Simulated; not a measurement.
# Al2HgS4, PBEsol: a self-consistent calculation at fixed positions

Program: an electronic-structure code (development build), plane waves with its own PAW datasets. The cell is a known structure type with other elements put in, at an estimated volume. It was generated, and needn't be a real material.

## Input

Lengths are in Å, energies in eV and positions fractional. Keys for the starting density, mixing and convergence are left out.

```yaml
crystal:
  lattice:
    - [0.0, 5.535048, 0.0]
    - [5.535048, 0.0, 0.0]
    - [2.767524, 2.767524, -5.207289]
  atoms:
    - { symbol: Al, position: [0.75, 0.25, 0.5] }
    - { symbol: Hg, position: [0.0, 0.0, 0.0] }
    - { symbol: S, position: [0.403, 0.413, 0.724] }
    - { symbol: S, position: [0.587, 0.127, 0.276] }
    - { symbol: S, position: [0.873, 0.863, 0.724] }
    - { symbol: S, position: [0.137, 0.597, 0.276] }
    - { symbol: Al, position: [0.5, 0.5, 0.0] }
kpoints:
  mp_grid: { grid: [4, 4, 4], shift: [0.0, 0.0, 0.0] }
magnetization:
  spin_polarized: false
scf:
  occupations: { method: fermi_dirac }
  lower_state_search: "off"
hamiltonian:
  pseudopotentials: { kind: paw }
  xc: pbesol
basis:
  ecutwfc: 420
```

## Result

- Free energy: -18262.4557 eV per cell, -2608.9222 eV per atom (its zero depends on the PAW datasets)
- Energy extrapolated to zero smearing: -18262.4557 eV per cell
- Valence electrons: 50
- k-points at the start of the run: 14
- Spin: not polarised

Electrons near each atom are the smooth valence density's integral over a sphere (radii in Å: Al 1.40, Hg 1.40, S 1.32). The spheres may overlap, only waves up to 11 Å⁻¹ are summed, and the values aren't ionic charges.

| Atom | Electrons |
|---|---|
| Al 1 | 2.30 |
| Hg 2 | 18.60 |
| S 3 | 5.37 |
| S 4 | 5.37 |
| S 5 | 5.37 |
| S 6 | 5.37 |
| Al 7 | 2.34 |

Long-wave Fourier components of the smooth valence density, as its integral over the cell times exp(-iG·r), in electrons:

| h k l | d, Å | Re | Im |
|---|---|---|---|
| 0 0 1 | 5.207 | 13.8 | 0.00 |
| 0 1 0 | 4.888 | 13.5 | -1.03 |
| 0 1 1 | 4.888 | 13.5 | 1.03 |
| 1 0 0 | 4.888 | 13.5 | 1.03 |
| 1 0 1 | 4.888 | 13.5 | -1.03 |
| 1 1 1 | 3.914 | 15.0 | 0.00 |
| 1 -1 0 | 3.914 | 15.0 | 0.00 |
| 1 1 0 | 3.129 | 13.9 | 11.0 |
| 1 1 2 | 3.129 | 13.9 | -11.0 |
| 1 -1 1 | 3.129 | 13.9 | 11.0 |
| 1 -1 -1 | 3.129 | 13.9 | -11.0 |
| 0 1 2 | 2.941 | 13.0 | -0.43 |
| 0 1 -1 | 2.941 | 13.0 | 0.43 |
| 1 0 2 | 2.941 | 13.0 | 0.43 |

This state isn't known to be the ground state.
